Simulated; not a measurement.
# Li4Se8F2Sn2, PBEsol: a self-consistent calculation at fixed positions

Program: an electronic-structure code (development build), plane waves with its own PAW datasets. The cell is a crystal's, with a point defect. It was generated, and needn't be a real material.

## Input

Lengths are in Å, energies in eV and positions fractional. Keys for the starting density, mixing and convergence are left out.

```yaml
crystal:
  lattice:
    - [6.792662, 0.163996, -0.046059]
    - [0.172472, 7.043567, -0.051671]
    - [-0.064727, -0.061353, 8.56424]
  atoms:
    - { symbol: Li, position: [0.370886, 0.169048, 0.353874] }
    - { symbol: Li, position: [0.871602, 0.840571, 0.866604] }
    - { symbol: Li, position: [0.380203, 0.671948, 0.098969] }
    - { symbol: Se, position: [0.871321, 0.322691, 0.591262] }
    - { symbol: F, position: [0.369209, 0.672425, 0.605562] }
    - { symbol: F, position: [0.864966, 0.326059, 0.114] }
    - { symbol: Sn, position: [0.867223, 0.824043, 0.363722] }
    - { symbol: Sn, position: [0.367631, 0.165482, 0.859972] }
    - { symbol: Se, position: [0.488789, 0.812265, 0.365525] }
    - { symbol: Li, position: [0.989484, 0.188915, 0.86605] }
    - { symbol: Se, position: [0.494636, 0.347933, 0.613276] }
    - { symbol: Se, position: [0.997692, 0.664076, 0.112513] }
    - { symbol: Se, position: [0.48557, 0.838132, 0.856876] }
    - { symbol: Se, position: [0.9836, 0.163925, 0.353066] }
    - { symbol: Se, position: [0.99726, 0.675956, 0.612062] }
    - { symbol: Se, position: [0.495061, 0.325755, 0.116391] }
kpoints:
  mp_grid: { grid: [3, 3, 2], shift: [0.0, 0.0, 0.5] }
magnetization:
  spin_polarized: false
scf:
  occupations: { method: fermi_dirac }
  lower_state_search: "off"
hamiltonian:
  pseudopotentials: { kind: paw }
  xc: pbesol
basis:
  ecutwfc: 420
```

## Result

- Free energy: -57706.5395 eV per cell, -3606.6587 eV per atom (its zero depends on the PAW datasets)
- Energy extrapolated to zero smearing: -57706.3508 eV per cell
- Valence electrons: 182
- k-points at the start of the run: 9
- Spin: not polarised

Electrons near each atom are the smooth valence density's integral over a sphere (radii in Å: Li 1.40, Se 1.40, F 0.96, Sn 1.40). The spheres may overlap, only waves up to 11 Å⁻¹ are summed, and the values aren't ionic charges.

| Atom | Electrons |
|---|---|
| Li 1 | 2.71 |
| Li 2 | 2.62 |
| Li 3 | 2.79 |
| Se 4 | 14.87 |
| F 5 | 6.55 |
| F 6 | 6.56 |
| Sn 7 | 12.33 |
| Sn 8 | 12.35 |
| Se 9 | 14.84 |
| Li 10 | 2.51 |
| Se 11 | 14.81 |
| Se 12 | 14.88 |
| Se 13 | 14.98 |
| Se 14 | 14.92 |
| Se 15 | 14.89 |
| Se 16 | 14.84 |

Long-wave Fourier components of the smooth valence density, as its integral over the cell times exp(-iG·r), in electrons:

| h k l | d, Å | Re | Im |
|---|---|---|---|
| 0 0 1 | 8.563 | -18.8 | -3.54 |
| 0 1 0 | 7.037 | -7.08 | 1.40 |
| 1 0 0 | 6.786 | -4.36 | 7.67 |
| 0 1 -1 | 5.474 | -1.38 | 2.10 |
| 0 1 1 | 5.400 | 6.65 | -9.09 |
| 1 0 -1 | 5.355 | -27.8 | 6.31 |
| 1 0 1 | 5.283 | -5.27 | -29.9 |
| 1 1 0 | 5.008 | -3.79 | 3.45 |
| 1 -1 0 | 4.771 | -10.9 | -11.3 |
| 1 1 -1 | 4.361 | -16.6 | 14.7 |
| 1 1 1 | 4.285 | -13.5 | 2.82 |
| 0 0 2 | 4.282 | 3.42 | -13.1 |
| 1 -1 -1 | 4.168 | -10.8 | -4.03 |
| 1 -1 1 | 4.167 | 6.01 | -27.3 |

This state isn't known to be the ground state.
